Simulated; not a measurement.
# Sr2NBr, PBE0 with spin-orbit coupling: a self-consistent calculation at fixed positions

Program: an electronic-structure code (development build), plane waves with its own PAW datasets. The cell matches entry 1528372 of the Crystallography Open Database, at 0.973 times its volume per atom.

## Input

Lengths are in Å, energies in eV and positions fractional. Keys for the starting density, mixing and convergence are left out.

```yaml
crystal:
  lattice:
    - [3.89606, 0.0, 0.0]
    - [-1.94803, 3.374089, 0.0]
    - [0.0, -2.249389, 7.212061]
  atoms:
    - { symbol: Sr, position: [0.2277, 0.4554, 0.6831] }
    - { symbol: Sr, position: [0.7723, 0.5446, 0.3169] }
    - { symbol: "N", position: [0.5, 0.0, 0.5] }
    - { symbol: Br, position: [0.0, 0.0, 0.0] }
kpoints:
  mp_grid: { grid: [3, 3, 2], shift: [0, 0, 0] }
magnetization:
  noncollinear: true
  spin_orbit: true
scf:
  occupations: { method: fermi_dirac }
hamiltonian:
  pseudopotentials: { kind: paw_fr }
  xc: pbe0
basis:
  ecutwfc: 420
```

## Result

The hybrid ran on the mesh above. Its free energy and density were then corrected to a 5×6×3 mesh, by adding the change that a PBE run showed between the two meshes.

- Free energy: -10264.8564 eV per cell, -2566.2141 eV per atom (its zero depends on the PAW datasets)
- Valence electrons: 32
- k-points at the start of the run: 8
- Spin: spinor wavefunctions, with every site's spin moment under 0.01 μB

Electrons near each atom are the smooth valence density's integral over a sphere (radii in Å: Sr 1.40, N 1.02, Br 1.40). The spheres may overlap, only waves up to 11 Å⁻¹ are summed, and the values aren't ionic charges.

| Atom | Electrons |
|---|---|
| Sr 1 | 8.12 |
| Sr 2 | 8.12 |
| N 3 | 4.72 |
| Br 4 | 6.18 |

Long-wave Fourier components of the smooth valence density, as its integral over the cell times exp(-iG·r), in electrons:

| h k l | d, Å | Re | Im |
|---|---|---|---|
| 0 0 1 | 7.212 | -5.83 | 0.00 |
| 0 0 2 | 3.606 | 0.52 | 0.00 |
| 1 0 0 | 3.334 | 0.93 | 0.00 |
| 1 -1 0 | 3.334 | 0.93 | 0.00 |
| 0 1 -1 | 3.334 | 0.93 | 0.00 |
| 1 0 -1 | 3.221 | -2.61 | 0.00 |
| 0 1 0 | 3.221 | -2.61 | 0.00 |
| 1 -1 1 | 3.221 | -2.61 | 0.00 |
| 1 0 1 | 2.863 | 13.6 | 0.00 |
| 0 1 -2 | 2.863 | 13.6 | 0.00 |
| 1 -1 -1 | 2.863 | 13.6 | 0.00 |
| 1 0 -2 | 2.661 | 4.23 | 0.00 |
| 1 -1 2 | 2.661 | 4.23 | 0.00 |
| 0 1 1 | 2.661 | 4.23 | 0.00 |

This state isn't known to be the ground state.
